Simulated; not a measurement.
# Tl3S3Sb, r2SCAN: a self-consistent calculation at fixed positions

Program: an electronic-structure code (development build), plane waves with its own PAW datasets. The cell is a known structure type with other elements put in, then strained and with its atoms displaced. It was generated, and needn't be a real material.

## Input

Lengths are in Å, energies in eV and positions fractional. Keys for the starting density, mixing and convergence are left out.

```yaml
crystal:
  lattice:
    - [4.896907, 2.831981, 2.244525]
    - [-4.982635, 2.85118, 2.400305]
    - [-0.026237, -5.680189, 2.318821]
  atoms:
    - { symbol: Tl, position: [0.21931, 0.227669, 0.600039] }
    - { symbol: Tl, position: [0.576088, 0.173924, 0.208918] }
    - { symbol: Tl, position: [0.185315, 0.596707, 0.220029] }
    - { symbol: S, position: [0.660951, 0.653465, 0.051459] }
    - { symbol: S, position: [0.045801, 0.63532, 0.661906] }
    - { symbol: S, position: [0.661782, 0.044457, 0.669212] }
    - { symbol: Sb, position: [0.764875, 0.762566, 0.768864] }
kpoints:
  mp_grid: { grid: [4, 4, 4], shift: [0.0, 0.0, 0.5] }
magnetization:
  spin_polarized: false
scf:
  occupations: { method: gaussian, width: 0.1509 }
  lower_state_search: "off"
hamiltonian:
  pseudopotentials: { kind: paw }
  xc: r2scan
basis:
  ecutwfc: 500
```

## Result

- Free energy: -43592.6652 eV per cell, -6227.5236 eV per atom (its zero depends on the PAW datasets)
- Energy extrapolated to zero smearing: -43592.6600 eV per cell
- Valence electrons: 72
- k-points at the start of the run: 32
- Spin: not polarised

Electrons near each atom are the smooth valence density's integral over a sphere (radii in Å: Tl 1.40, S 1.32, Sb 1.40). The spheres may overlap, only waves up to 11 Å⁻¹ are summed, and the values aren't ionic charges.

| Atom | Electrons |
|---|---|
| Tl 1 | 11.18 |
| Tl 2 | 11.16 |
| Tl 3 | 11.17 |
| S 4 | 5.39 |
| S 5 | 5.36 |
| S 6 | 5.41 |
| Sb 7 | 13.52 |

Long-wave Fourier components of the smooth valence density, as the integral over the cell of the density times exp(-iG·r), in electrons:

| h k l | d, Å | Re | Im |
|---|---|---|---|
| 0 1 0 | 5.476 | -2.66 | 4.84 |
| 0 0 1 | 5.389 | -2.69 | 4.71 |
| 1 0 0 | 5.323 | -2.45 | 3.91 |
| 1 -1 0 | 4.938 | 2.56 | 0.29 |
| 0 1 -1 | 4.933 | 5.14 | 3.07 |
| 1 0 -1 | 4.916 | 5.25 | 1.92 |
| 1 -1 -1 | 3.682 | -1.62 | -23.6 |
| 1 1 -1 | 3.635 | -3.99 | 17.4 |
| 1 -1 1 | 3.601 | -3.51 | 21.2 |
| 0 1 1 | 3.254 | -10.6 | 13.1 |
| 1 1 0 | 3.223 | -17.9 | 16.6 |
| 1 0 1 | 3.193 | -13.3 | 14.7 |
| 1 -2 0 | 2.969 | 5.37 | -6.56 |
| 0 2 -1 | 2.956 | 11.2 | 7.69 |

This state isn't known to be the ground state.
